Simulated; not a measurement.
# S2Er2F2, r2SCAN: a self-consistent calculation at fixed positions

Program: an electronic-structure code (development build), plane waves with its own PAW datasets. The cell is a known structure type with other elements put in, at an estimated volume. It was generated, and needn't be a real material.

## Input

Lengths are in Å, energies in eV and positions fractional. Keys for the starting density, mixing and convergence are left out.

```yaml
crystal:
  lattice:
    - [3.80615342, 0.0, 0.0]
    - [0.0, 3.80615342, 0.0]
    - [0.0, 0.0, 6.65886911]
  atoms:
    - { symbol: S, position: [0.25, 0.25, 0.6485] }
    - { symbol: S, position: [0.75, 0.75, 0.3515] }
    - { symbol: Er, position: [0.25, 0.25, 0.231] }
    - { symbol: Er, position: [0.75, 0.75, 0.769] }
    - { symbol: F, position: [0.75, 0.25, 0.0] }
    - { symbol: F, position: [0.25, 0.75, 0.0] }
kpoints:
  mp_grid: { grid: [5, 5, 3], shift: [0.5, 0.5, 0.5] }
magnetization:
  spin_polarized: false
scf:
  occupations: { method: fermi_dirac }
  lower_state_search: standard
hamiltonian:
  pseudopotentials: { kind: paw }
  xc: r2scan
basis:
  ecutwfc: 500
```

## Result

- Free energy: -27636.8227 eV per cell, -4606.1371 eV per atom (its zero depends on the PAW datasets)
- Energy extrapolated to zero smearing: -27636.4492 eV per cell
- Valence electrons: 70
- k-points at the start of the run: 38 (the crystal's symmetry wasn't imposed)
- Spin: not polarised

Electrons near each atom are the smooth valence density's integral over a sphere (radii in Å: S 1.32, Er 1.40, F 0.96). The spheres may overlap, only waves up to 11 Å⁻¹ are summed, and the values aren't ionic charges.

| Atom | Electrons |
|---|---|
| S 1 | 5.43 |
| S 2 | 5.43 |
| Er 3 | 19.84 |
| Er 4 | 19.84 |
| F 5 | 6.76 |
| F 6 | 6.76 |

Long-wave Fourier components of the smooth valence density, as its integral over the cell times exp(-iG·r), in electrons:

| h k l | d, Å | Re | Im |
|---|---|---|---|
| 0 0 1 | 6.659 | 11.9 | 0.00 |
| 0 0 2 | 3.329 | -20.2 | 0.00 |
| 0 1 1 | 3.304 | -25.4 | 0.00 |
| 0 1 -1 | 3.304 | 25.4 | 0.00 |
| 1 0 1 | 3.304 | -25.4 | 0.02 |
| 1 0 -1 | 3.304 | 25.4 | -0.02 |
| 1 1 0 | 2.691 | -20.8 | 0.03 |
| 1 -1 0 | 2.691 | 20.8 | -0.03 |
| 0 1 2 | 2.506 | -9.44 | 0.00 |
| 0 1 -2 | 2.506 | 9.44 | 0.00 |
| 1 0 2 | 2.506 | -9.44 | 0.00 |
| 1 0 -2 | 2.506 | 9.44 | 0.00 |
| 1 1 1 | 2.495 | 8.98 | 0.00 |
| 1 1 -1 | 2.495 | 8.98 | 0.00 |

This state isn't known to be the ground state.
